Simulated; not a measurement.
# SeYb, PBE with spin-orbit coupling: a self-consistent calculation at fixed positions

Program: an electronic-structure code (development build), plane waves with its own PAW datasets. The cell is a crystal's, with a point defect. It was generated, and needn't be a real material.

## Input

Lengths are in Å, energies in eV and positions fractional. Keys for the starting density, mixing and convergence are left out.

```yaml
crystal:
  lattice:
    - [-0.020628, 2.948172, 2.759948]
    - [2.791905, -0.028888, 2.768208]
    - [2.715921, 2.880448, 0.047096]
  atoms:
    - { symbol: Se, position: [0.515502, 0.522733, 0.512172] }
    - { symbol: Yb, position: [0.981876, 0.03304, 0.024583], spin: 1, spin_axis: [0.68597, 0.72753, 0.0119] }
kpoints:
  mp_grid: { grid: [6, 6, 6], shift: [0.5, 0.0, 0.0] }
magnetization:
  noncollinear: true
  spin_orbit: true
scf:
  occupations: { method: fermi_dirac }
hamiltonian:
  pseudopotentials: { kind: paw_fr }
  xc: pbe
basis:
  ecutwfc: 420
```

## Result

- Free energy: -19283.8525 eV per cell, -9641.9262 eV per atom (its zero depends on the PAW datasets)
- Energy extrapolated to zero smearing: -19283.8135 eV per cell
- Valence electrons: 40
- k-points at the start of the run: 216
- Spin: spinor wavefunctions, with every site's spin moment under 0.01 μB

Electrons near each atom are the smooth valence density's integral over a sphere (radii in Å: Se 1.40, Yb 1.40). The spheres may overlap, only waves up to 11 Å⁻¹ are summed, and the values aren't ionic charges.

| Atom | Electrons |
|---|---|
| Se 1 | 15.29 |
| Yb 2 | 22.17 |

Long-wave Fourier components of the smooth valence density, as its integral over the cell times exp(-iG·r), in electrons:

| h k l | d, Å | Re | Im |
|---|---|---|---|
| 0 1 0 | 3.285 | 5.47 | -1.92 |
| 1 0 0 | 3.269 | 5.66 | 3.10 |
| 1 1 1 | 3.243 | 5.75 | -0.64 |
| 0 0 1 | 3.169 | 5.49 | -1.75 |
| 1 0 1 | 2.927 | 26.8 | -2.52 |
| 0 1 1 | 2.763 | 24.7 | -7.78 |
| 1 1 0 | 2.740 | 25.4 | -3.89 |
| 1 -1 0 | 2.044 | 19.5 | 4.21 |
| 2 1 1 | 2.015 | 19.0 | -4.76 |
| 0 1 -1 | 1.986 | 19.5 | -1.14 |
| 1 1 2 | 1.976 | 17.9 | -7.54 |
| 1 2 1 | 1.966 | 17.3 | -8.51 |
| 1 0 -1 | 1.926 | 18.4 | 2.86 |
| 2 0 1 | 1.765 | 3.72 | 2.57 |

This state isn't known to be the ground state.
